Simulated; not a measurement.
# Nb2Cl6, PBEsol +U: a self-consistent calculation at fixed positions

Program: an electronic-structure code (development build), plane waves with its own PAW datasets. The cell is a known structure type with other elements put in, then strained and with its atoms displaced. It was generated, and needn't be a real material.

## Input

Lengths are in Å, energies in eV and positions fractional. Keys for the starting density, mixing and convergence are left out.

```yaml
crystal:
  lattice:
    - [7.314419, 0.018285, 0.0312]
    - [-3.641374, 6.370428, -0.065095]
    - [0.018004, -0.032979, 4.26643]
  atoms:
    - { symbol: Nb, position: [0.403333, 0.727478, 0.192596], spin: 1.0 }
    - { symbol: Nb, position: [0.647088, 0.335036, 0.791851], spin: 1.0 }
    - { symbol: Cl, position: [0.359703, 0.277317, 0.262887] }
    - { symbol: Cl, position: [0.094333, 0.406628, 0.808221] }
    - { symbol: Cl, position: [0.710444, 0.12088, 0.222641] }
    - { symbol: Cl, position: [0.646448, 0.649955, 0.772328] }
    - { symbol: Cl, position: [0.87753, 0.59907, 0.3815] }
    - { symbol: Cl, position: [0.273448, 0.909737, 0.719194] }
kpoints:
  mp_grid: { grid: [3, 3, 4], shift: [0.0, 0.0, 0.5] }
magnetization:
  spin_polarized: true
scf:
  occupations: { method: fermi_dirac }
hamiltonian:
  pseudopotentials: { kind: paw }
  xc: pbesol
  hubbard:
    projectors: atomic
    sites: [{ species: Nb, l: d, u_eff: 0.82 }]
    double_counting: amf
basis:
  ecutwfc: 420
```

## Result

- Free energy: -15359.5272 eV per cell, -1919.9409 eV per atom (its zero depends on the PAW datasets)
- Energy extrapolated to zero smearing: -15359.4587 eV per cell
- Valence electrons: 68
- k-points at the start of the run: 18
- Spin: collinear
- Total spin moment of the cell: about 4.0 μB

Electrons near each atom are the smooth valence density's integral over a sphere (radii in Å: Nb 1.40, Cl 1.28). The spheres may overlap, only waves up to 11 Å⁻¹ are summed, and the values aren't ionic charges. The spin moments are the program's own, from other spheres that don't overlap.

| Atom | Electrons | Spin moment, μB |
|---|---|---|
| Nb 1 | 10.81 | 1.70 |
| Nb 2 | 10.96 | 0.95 |
| Cl 3 | 6.11 | -0.01 |
| Cl 4 | 6.12 | 0.00 |
| Cl 5 | 6.18 | 0.00 |
| Cl 6 | 6.29 | -0.01 |
| Cl 7 | 6.19 | -0.03 |
| Cl 8 | 6.10 | -0.01 |

Long-wave Fourier components of the smooth valence density, as the integral over the cell of the density times exp(-iG·r), in electrons:

| h k l | d, Å | Re | Im |
|---|---|---|---|
| 0 1 0 | 6.379 | -12.1 | -0.45 |
| 1 0 0 | 6.359 | -15.8 | 3.16 |
| 1 -1 0 | 6.332 | -10.0 | -4.86 |
| 0 0 1 | 4.266 | 3.89 | 1.44 |
| 1 1 0 | 3.684 | 4.42 | -6.77 |
| 1 -2 0 | 3.668 | 3.34 | 1.91 |
| 2 -1 0 | 3.657 | 7.17 | 0.05 |
| 0 1 -1 | 3.572 | -5.49 | 3.37 |
| 1 -1 1 | 3.563 | 8.35 | 7.11 |
| 1 0 -1 | 3.543 | -0.47 | -4.11 |
| 1 0 1 | 3.542 | -8.98 | 2.57 |
| 0 1 1 | 3.521 | 4.26 | -6.78 |
| 1 -1 -1 | 3.513 | -11.8 | 5.57 |
| 0 2 0 | 3.189 | -10.3 | 1.57 |

This state isn't known to be the ground state.
